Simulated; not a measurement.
# Be2Sr2B2, PBE: a self-consistent calculation at fixed positions

Program: an electronic-structure code (development build), plane waves with its own PAW datasets. The cell is a known structure type with other elements put in, at an estimated volume. It was generated, and needn't be a real material.

## Input

Lengths are in Å, energies in eV and positions fractional. Keys for the starting density, mixing and convergence are left out.

```yaml
crystal:
  lattice:
    - [3.907483, 0.0, 0.0]
    - [0.0, 3.907483, 0.0]
    - [0.0, 0.0, 6.516433]
  atoms:
    - { symbol: Be, position: [0.0, 0.0, 0.0] }
    - { symbol: Be, position: [0.5, 0.5, 0.0] }
    - { symbol: Sr, position: [0.5, 0.0, 0.659] }
    - { symbol: Sr, position: [0.0, 0.5, 0.341] }
    - { symbol: B, position: [0.5, 0.0, 0.219] }
    - { symbol: B, position: [0.0, 0.5, 0.781] }
kpoints:
  mp_grid: { grid: [5, 5, 3], shift: [0.5, 0.5, 0.0] }
magnetization:
  spin_polarized: false
scf:
  occupations: { method: fermi_dirac, width: 0.1421 }
  lower_state_search: "off"
hamiltonian:
  pseudopotentials: { kind: paw }
  xc: pbe
basis:
  ecutwfc: 420
```

## Result

- Free energy: -7582.5811 eV per cell, -1263.7635 eV per atom (its zero depends on the PAW datasets)
- Energy extrapolated to zero smearing: -7582.4921 eV per cell
- Valence electrons: 30
- k-points at the start of the run: 12
- Spin: not polarised

Electrons near each atom are the smooth valence density's integral over a sphere (radii in Å: Be 1.31, Sr 1.40, B 1.15). The spheres may overlap, only waves up to 11 Å⁻¹ are summed, and the values aren't ionic charges.

| Atom | Electrons |
|---|---|
| Be 1 | 1.62 |
| Be 2 | 1.62 |
| Sr 3 | 8.22 |
| Sr 4 | 8.22 |
| B 5 | 2.43 |
| B 6 | 2.43 |

Long-wave Fourier components of the smooth valence density, as its integral over the cell times exp(-iG·r), in electrons:

| h k l | d, Å | Re | Im |
|---|---|---|---|
| 0 0 1 | 6.516 | -4.69 | 0.00 |
| 0 1 1 | 3.351 | 0.00 | 5.58 |
| 0 1 -1 | 3.351 | 0.00 | -5.58 |
| 1 0 1 | 3.351 | 0.00 | -5.58 |
| 1 0 -1 | 3.351 | 0.00 | 5.58 |
| 0 0 2 | 3.258 | -6.10 | 0.00 |
| 1 1 0 | 2.763 | -9.96 | 0.00 |
| 1 -1 0 | 2.763 | -9.96 | 0.00 |
| 1 1 1 | 2.544 | 4.38 | 0.00 |
| 1 1 -1 | 2.544 | 4.38 | 0.00 |
| 1 -1 1 | 2.544 | 4.38 | 0.00 |
| 1 -1 -1 | 2.544 | 4.38 | 0.00 |
| 0 1 2 | 2.502 | 0.00 | -7.14 |
| 0 1 -2 | 2.502 | 0.00 | 7.14 |

This state isn't known to be the ground state.
